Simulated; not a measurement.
# Y2Co4, a composed functional: a self-consistent calculation at fixed positions

Program: an electronic-structure code (development build), plane waves with its own PAW datasets. The cell is a known structure type with other elements put in, at an estimated volume. It was generated, and needn't be a real material.

## Input

Lengths are in Å, energies in eV and positions fractional. Keys for the starting density, mixing and convergence are left out.

```yaml
crystal:
  lattice:
    - [0.0, 3.627277, 3.627277]
    - [3.627277, 0.0, 3.627277]
    - [3.627277, 3.627277, 0.0]
  atoms:
    - { symbol: "Y", position: [0.0, 0.0, 0.0] }
    - { symbol: "Y", position: [0.25, 0.25, 0.25] }
    - { symbol: Co, position: [0.625, 0.625, 0.625] }
    - { symbol: Co, position: [0.125, 0.625, 0.625] }
    - { symbol: Co, position: [0.625, 0.625, 0.125] }
    - { symbol: Co, position: [0.625, 0.125, 0.625] }
kpoints:
  mp_grid: { grid: [4, 4, 4], shift: [0.0, 0.0, 0.0] }
magnetization:
  spin_polarized: false
scf:
  occupations: { method: fermi_dirac }
  lower_state_search: "off"
hamiltonian:
  pseudopotentials: { kind: paw }
  xc: { exchange: { slater: 0.86, b88: 0.14 }, correlation: lda }
basis:
  ecutwfc: 420
```

## Result

- Free energy: -27844.1549 eV per cell, -4640.6925 eV per atom (its zero depends on the PAW datasets)
- Energy extrapolated to zero smearing: -27844.0012 eV per cell
- Valence electrons: 90
- k-points at the start of the run: 8
- Spin: not polarised

Electrons near each atom are the smooth valence density's integral over a sphere (radii in Å: Y 1.40, Co 1.39). The spheres may overlap, only waves up to 11 Å⁻¹ are summed, and the values aren't ionic charges.

| Atom | Electrons |
|---|---|
| Y 1 | 9.09 |
| Y 2 | 9.09 |
| Co 3 | 16.74 |
| Co 4 | 16.74 |
| Co 5 | 16.74 |
| Co 6 | 16.74 |

Long-wave Fourier components of the smooth valence density, as its integral over the cell times exp(-iG·r), in electrons:

| h k l | d, Å | Re | Im |
|---|---|---|---|
| 0 0 1 | 4.188 | -13.2 | 13.2 |
| 0 1 0 | 4.188 | -13.2 | 13.2 |
| 1 0 0 | 4.188 | -13.2 | 13.2 |
| 1 1 1 | 4.188 | -13.2 | -13.2 |
| 0 1 -1 | 2.565 | 8.53 | 0.00 |
| 1 0 -1 | 2.565 | 8.53 | 0.00 |
| 1 1 2 | 2.565 | 8.53 | 0.00 |
| 1 2 1 | 2.565 | 8.53 | 0.00 |
| 1 -1 0 | 2.565 | 8.53 | 0.00 |
| 2 1 1 | 2.565 | 8.53 | 0.00 |
| 1 2 2 | 2.187 | 17.9 | -17.9 |
| 2 1 2 | 2.187 | 17.9 | -17.9 |
| 0 1 2 | 2.187 | 17.9 | 17.9 |
| 0 2 1 | 2.187 | 17.9 | 17.9 |

This state isn't known to be the ground state.
